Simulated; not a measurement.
# Ir2V6, r2SCAN: a self-consistent calculation at fixed positions

Program: an electronic-structure code (development build), plane waves with its own PAW datasets. The cell is a known structure type with other elements put in, at an estimated volume. It was generated, and needn't be a real material.

## Input

Lengths are in Å, energies in eV and positions fractional. Keys for the starting density, mixing and convergence are left out.

```yaml
crystal:
  lattice:
    - [4.901923, 0.0, 0.0]
    - [0.0, 4.901923, 0.0]
    - [0.0, 0.0, 4.901923]
  atoms:
    - { symbol: Ir, position: [0.0, 0.0, 0.0] }
    - { symbol: Ir, position: [0.5, 0.5, 0.5] }
    - { symbol: V, position: [0.25, 0.0, 0.5] }
    - { symbol: V, position: [0.5, 0.75, 0.0] }
    - { symbol: V, position: [0.75, 0.0, 0.5] }
    - { symbol: V, position: [0.5, 0.25, 0.0] }
    - { symbol: V, position: [0.0, 0.5, 0.75] }
    - { symbol: V, position: [0.0, 0.5, 0.25] }
kpoints:
  mp_grid: { grid: [4, 4, 4], shift: [0.5, 0.5, 0.5] }
magnetization:
  spin_polarized: false
scf:
  occupations: { method: fermi_dirac, width: 0.0426 }
  lower_state_search: "off"
hamiltonian:
  pseudopotentials: { kind: paw }
  xc: r2scan
basis:
  ecutwfc: 500
```

## Result

- Free energy: -41403.6267 eV per cell, -5175.4533 eV per atom (its zero depends on the PAW datasets)
- Energy extrapolated to zero smearing: -41403.6084 eV per cell
- Valence electrons: 112
- k-points at the start of the run: 4
- Spin: not polarised

Electrons near each atom are the smooth valence density's integral over a sphere (radii in Å: Ir 1.40, V 1.40). The spheres may overlap, only waves up to 11 Å⁻¹ are summed, and the values aren't ionic charges.

| Atom | Electrons |
|---|---|
| Ir 1 | 16.10 |
| Ir 2 | 16.10 |
| V 3 | 12.30 |
| V 4 | 12.30 |
| V 5 | 12.30 |
| V 6 | 12.30 |
| V 7 | 12.30 |
| V 8 | 12.30 |

Long-wave Fourier components of the smooth valence density, as its integral over the cell times exp(-iG·r), in electrons:

| h k l | d, Å | Re | Im |
|---|---|---|---|
| 0 1 1 | 3.466 | 4.22 | 0.00 |
| 0 1 -1 | 3.466 | 4.22 | 0.00 |
| 1 0 1 | 3.466 | 4.22 | 0.00 |
| 1 0 -1 | 3.466 | 4.22 | 0.00 |
| 1 1 0 | 3.466 | 4.22 | 0.00 |
| 1 -1 0 | 3.466 | 4.22 | 0.00 |
| 0 0 2 | 2.451 | 29.9 | 0.00 |
| 0 2 0 | 2.451 | 29.9 | 0.00 |
| 2 0 0 | 2.451 | 29.9 | 0.00 |
| 0 1 2 | 2.192 | 24.9 | 0.00 |
| 0 1 -2 | 2.192 | 24.9 | 0.00 |
| 0 2 1 | 2.192 | -24.9 | 0.00 |
| 0 2 -1 | 2.192 | -24.9 | 0.00 |
| 1 0 2 | 2.192 | -24.9 | 0.00 |

This state isn't known to be the ground state.
